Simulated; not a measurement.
# RhPt, LDA with spin-orbit coupling: a self-consistent calculation at fixed positions

Program: an electronic-structure code (development build), plane waves with its own PAW datasets. The cell is a known structure type with other elements put in, at an estimated volume. It was generated, and needn't be a real material.

## Input

Lengths are in Å, energies in eV and positions fractional. Keys for the starting density, mixing and convergence are left out.

```yaml
crystal:
  lattice:
    - [0.0, 2.45348902, 2.45348902]
    - [2.45348902, 0.0, 2.45348902]
    - [2.45348902, 2.45348902, 0.0]
  atoms:
    - { symbol: Rh, position: [0.0, 0.0, 0.0], spin: 1, spin_axis: [0.70711, 0.70711, 0.0] }
    - { symbol: Pt, position: [0.5, 0.5, 0.5] }
kpoints:
  mp_grid: { grid: [6, 6, 6], shift: [0.0, 0.0, 0.0] }
magnetization:
  noncollinear: true
  spin_orbit: true
scf:
  occupations: { method: fermi_dirac }
hamiltonian:
  pseudopotentials: { kind: paw_fr }
  xc: lda
basis:
  ecutwfc: 420
```

## Result

- Free energy: -18557.0759 eV per cell, -9278.5379 eV per atom (its zero depends on the PAW datasets)
- Energy extrapolated to zero smearing: -18557.0367 eV per cell
- Valence electrons: 35
- k-points at the start of the run: 46
- Spin: spinor wavefunctions, with every site's spin moment under 0.01 μB

Electrons near each atom are the smooth valence density's integral over a sphere (radii in Å: Rh 1.40, Pt 1.40). The spheres may overlap, only waves up to 11 Å⁻¹ are summed, and the values aren't ionic charges.

| Atom | Electrons |
|---|---|
| Rh 1 | 16.78 |
| Pt 2 | 17.42 |

Long-wave Fourier components of the smooth valence density, as its integral over the cell times exp(-iG·r), in electrons:

| h k l | d, Å | Re | Im |
|---|---|---|---|
| 0 0 1 | 2.833 | -0.07 | 0.00 |
| 0 1 0 | 2.833 | -0.07 | 0.00 |
| 1 0 0 | 2.833 | -0.07 | 0.00 |
| 1 1 1 | 2.833 | -0.07 | 0.00 |
| 0 1 1 | 2.454 | 17.4 | 0.00 |
| 1 0 1 | 2.454 | 17.4 | 0.00 |
| 1 1 0 | 2.454 | 17.4 | 0.00 |
| 0 1 -1 | 1.735 | 10.0 | 0.00 |
| 1 0 -1 | 1.735 | 10.0 | 0.00 |
| 1 1 2 | 1.735 | 10.0 | 0.00 |
| 1 2 1 | 1.735 | 10.0 | 0.00 |
| 1 -1 0 | 1.735 | 10.0 | 0.00 |
| 2 1 1 | 1.735 | 10.0 | 0.00 |
| 0 1 2 | 1.480 | 0.45 | 0.00 |

This state isn't known to be the ground state.
